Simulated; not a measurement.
# Ba2Cr2S4, revPBE: a self-consistent calculation at fixed positions

Program: an electronic-structure code (development build), plane waves with its own PAW datasets. The cell is strained, with displaced atoms. It was generated, and needn't be a real material.

## Input

Lengths are in Å, energies in eV and positions fractional. Keys for the starting density, mixing and convergence are left out.

```yaml
crystal:
  lattice:
    - [4.253858, -0.002763, 0.002756]
    - [-0.003109, 4.770932, 0.0067]
    - [0.006109, 0.013196, 9.403795]
  atoms:
    - { symbol: Ba, position: [0.256557, 0.723952, 0.328538] }
    - { symbol: Ba, position: [0.751476, 0.234794, 0.671315] }
    - { symbol: Cr, position: [0.78137, 0.24872, 0.099062] }
    - { symbol: Cr, position: [0.227847, 0.745954, 0.886351] }
    - { symbol: S, position: [0.748321, 0.755552, 0.046898] }
    - { symbol: S, position: [0.26284, 0.259292, 0.957501] }
    - { symbol: S, position: [0.784318, 0.252152, 0.352173] }
    - { symbol: S, position: [0.264273, 0.736103, 0.660359] }
kpoints:
  mp_grid: { grid: [4, 4, 2], shift: [0.0, 0.0, 0.5] }
magnetization:
  spin_polarized: false
scf:
  occupations: { method: fermi_dirac, width: 0.0113 }
  lower_state_search: "off"
hamiltonian:
  pseudopotentials: { kind: paw }
  xc: revpbe
basis:
  ecutwfc: 420
```

## Result

- Free energy: -22300.0062 eV per cell, -2787.5008 eV per atom (its zero depends on the PAW datasets)
- Energy extrapolated to zero smearing: -22300.0026 eV per cell
- Valence electrons: 72
- k-points at the start of the run: 16
- Spin: not polarised

Electrons near each atom are the smooth valence density's integral over a sphere (radii in Å: Ba 1.40, Cr 1.40, S 1.32). The spheres may overlap, only waves up to 11 Å⁻¹ are summed, and the values aren't ionic charges.

| Atom | Electrons |
|---|---|
| Ba 1 | 7.38 |
| Ba 2 | 7.39 |
| Cr 3 | 13.25 |
| Cr 4 | 13.40 |
| S 5 | 5.37 |
| S 6 | 5.38 |
| S 7 | 5.40 |
| S 8 | 5.51 |

Long-wave Fourier components of the smooth valence density, as its integral over the cell times exp(-iG·r), in electrons:

| h k l | d, Å | Re | Im |
|---|---|---|---|
| 0 0 1 | 9.404 | 17.0 | 1.04 |
| 0 1 0 | 4.771 | -1.19 | -0.08 |
| 0 0 2 | 4.702 | 2.80 | 0.57 |
| 0 1 1 | 4.260 | -8.57 | 0.34 |
| 1 0 0 | 4.254 | 3.73 | -0.14 |
| 0 1 -1 | 4.250 | 8.91 | -0.99 |
| 1 0 1 | 3.878 | 14.8 | -0.75 |
| 1 0 -1 | 3.874 | -10.2 | 1.34 |
| 0 1 2 | 3.354 | -16.7 | -3.54 |
| 0 1 -2 | 3.344 | 17.1 | -1.17 |
| 1 -1 0 | 3.177 | -26.6 | 3.25 |
| 1 1 0 | 3.173 | 26.7 | 0.34 |
| 1 0 2 | 3.156 | 23.0 | 2.16 |
| 1 0 -2 | 3.152 | -21.9 | 1.96 |

This state isn't known to be the ground state.
